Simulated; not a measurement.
# Cl8K2Au2, a composed functional: a self-consistent calculation at fixed positions

Program: an electronic-structure code (development build), plane waves with its own PAW datasets. The cell is a known structure type with other elements put in, at an estimated volume. It was generated, and needn't be a real material.

## Input

Lengths are in Å, energies in eV and positions fractional. Keys for the starting density, mixing and convergence are left out.

```yaml
crystal:
  lattice:
    - [0.0, 7.0444, 0.0]
    - [7.0444, 0.0, 0.0]
    - [3.5222, 3.5222, -6.691592]
  atoms:
    - { symbol: Cl, position: [0.785, 0.285, 0.764] }
    - { symbol: Cl, position: [0.285, 0.451, 0.764] }
    - { symbol: Cl, position: [0.451, 0.951, 0.764] }
    - { symbol: Cl, position: [0.951, 0.785, 0.764] }
    - { symbol: Cl, position: [0.715, 0.549, 0.236] }
    - { symbol: Cl, position: [0.215, 0.715, 0.236] }
    - { symbol: Cl, position: [0.049, 0.215, 0.236] }
    - { symbol: Cl, position: [0.549, 0.049, 0.236] }
    - { symbol: K, position: [0.25, 0.25, 0.5] }
    - { symbol: K, position: [0.75, 0.75, 0.5] }
    - { symbol: Au, position: [0.5, 0.0, 0.0] }
    - { symbol: Au, position: [0.0, 0.5, 0.0] }
kpoints:
  mp_grid: { grid: [3, 3, 3], shift: [0.0, 0.0, 0.5] }
magnetization:
  spin_polarized: false
scf:
  occupations: { method: gaussian, width: 0.1321 }
  lower_state_search: "off"
hamiltonian:
  pseudopotentials: { kind: paw }
  xc: { exchange: r2scan, correlation: pbe }
basis:
  ecutwfc: 500
```

## Result

- Free energy: -38090.7410 eV per cell, -3174.2284 eV per atom (its zero depends on the PAW datasets)
- Energy extrapolated to zero smearing: -38090.7410 eV per cell
- Valence electrons: 112
- k-points at the start of the run: 6
- Spin: not polarised

Electrons near each atom are the smooth valence density's integral over a sphere (radii in Å: Cl 1.28, K 1.40, Au 1.40). The spheres may overlap, only waves up to 11 Å⁻¹ are summed, and the values aren't ionic charges.

| Atom | Electrons |
|---|---|
| Cl 1 | 6.27 |
| Cl 2 | 6.27 |
| Cl 3 | 6.27 |
| Cl 4 | 6.27 |
| Cl 5 | 6.27 |
| Cl 6 | 6.27 |
| Cl 7 | 6.27 |
| Cl 8 | 6.27 |
| K 9 | 7.83 |
| K 10 | 7.83 |
| Au 11 | 17.96 |
| Au 12 | 17.96 |

Long-wave Fourier components of the smooth valence density, as its integral over the cell times exp(-iG·r), in electrons:

| h k l | d, Å | Re | Im |
|---|---|---|---|
| 0 0 1 | 6.692 | 22.8 | 0.00 |
| 1 1 1 | 4.981 | -28.1 | 0.00 |
| 1 -1 0 | 4.981 | -28.1 | 0.00 |
| 1 1 0 | 3.996 | -41.2 | 0.00 |
| 1 1 2 | 3.996 | -41.2 | 0.00 |
| 1 -1 1 | 3.996 | -41.2 | 0.00 |
| 1 -1 -1 | 3.996 | -41.2 | 0.00 |
| 0 2 1 | 3.522 | 20.6 | 0.00 |
| 2 0 1 | 3.522 | 20.6 | 0.00 |
| 0 0 2 | 3.346 | 4.49 | 0.00 |
| 0 2 0 | 3.117 | 11.8 | 0.00 |
| 0 2 2 | 3.117 | 11.8 | 0.00 |
| 2 0 0 | 3.117 | 11.8 | 0.00 |
| 2 0 2 | 3.117 | 11.8 | 0.00 |

This state isn't known to be the ground state.
